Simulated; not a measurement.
# Tl3Se3Si, a composed functional: a self-consistent calculation at fixed positions

Program: an electronic-structure code (development build), plane waves with its own PAW datasets. The cell is a known structure type with other elements put in, at an estimated volume. It was generated, and needn't be a real material.

## Input

Lengths are in Å, energies in eV and positions fractional. Keys for the starting density, mixing and convergence are left out.

```yaml
crystal:
  lattice:
    - [4.831637, 2.789543, 2.315142]
    - [-4.831637, 2.789543, 2.315142]
    - [0.0, -5.579096, 2.315142]
  atoms:
    - { symbol: Tl, position: [0.2052, 0.2052, 0.5896] }
    - { symbol: Tl, position: [0.5896, 0.2052, 0.2052] }
    - { symbol: Tl, position: [0.2052, 0.5896, 0.2052] }
    - { symbol: Se, position: [0.6532, 0.6532, 0.0376] }
    - { symbol: Se, position: [0.0376, 0.6532, 0.6532] }
    - { symbol: Se, position: [0.6532, 0.0376, 0.6532] }
    - { symbol: Si, position: [0.745, 0.745, 0.745] }
kpoints:
  mp_grid: { grid: [4, 4, 4], shift: [0.5, 0.5, 0.5] }
magnetization:
  spin_polarized: false
scf:
  occupations: { method: methfessel_paxton, width: 0.0189 }
  lower_state_search: "off"
hamiltonian:
  pseudopotentials: { kind: paw }
  xc: { exchange: r2scan, correlation: pbe }
basis:
  ecutwfc: 500
```

## Result

- Free energy: -51444.0312 eV per cell, -7349.1473 eV per atom (its zero depends on the PAW datasets)
- Energy extrapolated to zero smearing: -51444.0310 eV per cell
- Valence electrons: 91
- k-points at the start of the run: 10
- Spin: not polarised

Electrons near each atom are the smooth valence density's integral over a sphere (radii in Å: Tl 1.40, Se 1.40, Si 1.40). The spheres may overlap, only waves up to 11 Å⁻¹ are summed, and the values aren't ionic charges.

| Atom | Electrons |
|---|---|
| Tl 1 | 11.20 |
| Tl 2 | 11.20 |
| Tl 3 | 11.20 |
| Se 4 | 15.21 |
| Se 5 | 15.21 |
| Se 6 | 15.21 |
| Si 7 | 3.86 |

Long-wave Fourier components of the smooth valence density, as its integral over the cell times exp(-iG·r), in electrons:

| h k l | d, Å | Re | Im |
|---|---|---|---|
| 0 0 1 | 5.345 | -5.44 | 7.96 |
| 0 1 0 | 5.345 | -5.44 | 7.96 |
| 1 0 0 | 5.345 | -5.44 | 7.96 |
| 0 1 -1 | 4.832 | -9.34 | 0.00 |
| 1 0 -1 | 4.832 | -9.34 | 0.00 |
| 1 -1 0 | 4.832 | -9.34 | 0.00 |
| 1 1 -1 | 3.584 | 11.7 | -0.15 |
| 1 -1 1 | 3.584 | 11.7 | -0.15 |
| 1 -1 -1 | 3.584 | 11.7 | 0.15 |
| 0 1 1 | 3.208 | -15.7 | 20.7 |
| 1 0 1 | 3.208 | -15.7 | 20.7 |
| 1 1 0 | 3.208 | -15.7 | 20.7 |
| 0 1 -2 | 2.879 | -5.49 | 5.38 |
| 1 0 -2 | 2.879 | -5.49 | 5.38 |

This state isn't known to be the ground state.
